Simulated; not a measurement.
# Ba4Si4N8, LDA: a self-consistent calculation at fixed positions

Program: an electronic-structure code (development build), plane waves with its own PAW datasets. The cell is disordered. It was generated, and needn't be a real material.

## Input

Lengths are in Å, energies in eV and positions fractional. Keys for the starting density, mixing and convergence are left out.

```yaml
crystal:
  lattice:
    - [6.838167, -0.495029, 0.138461]
    - [0.681612, 5.60779, 0.530702]
    - [0.522275, -0.008452, 6.503086]
  atoms:
    - { symbol: Ba, position: [0.346484, 0.530304, 0.322993] }
    - { symbol: Ba, position: [0.356857, 0.993175, 0.945071] }
    - { symbol: Ba, position: [0.688997, 0.077995, 0.291244] }
    - { symbol: Ba, position: [0.812446, 0.768126, 0.745696] }
    - { symbol: Si, position: [0.942148, 0.431124, 0.436881] }
    - { symbol: Si, position: [0.060862, 0.275429, 0.149751] }
    - { symbol: Si, position: [0.070899, 0.900204, 0.288079] }
    - { symbol: Si, position: [0.209524, 0.018791, 0.550963] }
    - { symbol: "N", position: [0.734645, 0.35208, 0.941584] }
    - { symbol: "N", position: [0.088131, 0.485073, 0.888675] }
    - { symbol: "N", position: [0.388256, 0.572966, 0.713834] }
    - { symbol: "N", position: [0.94265, 0.325864, 0.736769] }
    - { symbol: "N", position: [0.917467, 0.110953, 0.946027] }
    - { symbol: "N", position: [0.699754, 0.364181, 0.624534] }
    - { symbol: "N", position: [0.446205, 0.205505, 0.593527] }
    - { symbol: "N", position: [0.991026, 0.622337, 0.13938] }
kpoints:
  mp_grid: { grid: [3, 3, 3], shift: [0.5, 0.5, 0.5] }
magnetization:
  spin_polarized: false
scf:
  occupations: { method: fermi_dirac }
  lower_state_search: "off"
hamiltonian:
  pseudopotentials: { kind: paw }
  xc: lda
basis:
  ecutwfc: 420
```

## Result

- Free energy: -28526.7641 eV per cell, -1782.9228 eV per atom (its zero depends on the PAW datasets)
- Energy extrapolated to zero smearing: -28526.6307 eV per cell
- Valence electrons: 96
- k-points at the start of the run: 14
- Spin: not polarised

Electrons near each atom are the smooth valence density's integral over a sphere (radii in Å: Ba 1.40, Si 1.40, N 1.02). The spheres may overlap, only waves up to 11 Å⁻¹ are summed, and the values aren't ionic charges.

| Atom | Electrons |
|---|---|
| Ba 1 | 7.63 |
| Ba 2 | 7.56 |
| Ba 3 | 7.64 |
| Ba 4 | 7.53 |
| Si 5 | 3.97 |
| Si 6 | 4.35 |
| Si 7 | 3.96 |
| Si 8 | 3.43 |
| N 9 | 4.51 |
| N 10 | 4.56 |
| N 11 | 4.28 |
| N 12 | 4.70 |
| N 13 | 4.70 |
| N 14 | 4.53 |
| N 15 | 4.63 |
| N 16 | 4.71 |

Long-wave Fourier components of the smooth valence density, as the integral over the cell of the density times exp(-iG·r), in electrons:

| h k l | d, Å | Re | Im |
|---|---|---|---|
| 1 0 0 | 6.817 | 7.21 | 3.57 |
| 0 0 1 | 6.461 | 3.44 | 7.83 |
| 0 1 0 | 5.640 | -5.42 | -10.7 |
| 1 0 1 | 4.931 | 4.62 | -0.19 |
| 1 0 -1 | 4.481 | 14.9 | 1.21 |
| 0 1 1 | 4.469 | 5.65 | -3.03 |
| 1 1 0 | 4.435 | 2.00 | 3.40 |
| 1 -1 0 | 4.261 | -10.9 | 0.47 |
| 0 1 -1 | 4.058 | 0.41 | 5.54 |
| 1 1 1 | 3.918 | 6.22 | -8.67 |
| 1 -1 -1 | 3.580 | -10.1 | 0.04 |
| 1 -1 1 | 3.535 | -1.84 | 3.82 |
| 1 1 -1 | 3.441 | -11.9 | -3.47 |
| 2 0 0 | 3.409 | -0.03 | 12.0 |

This state isn't known to be the ground state.
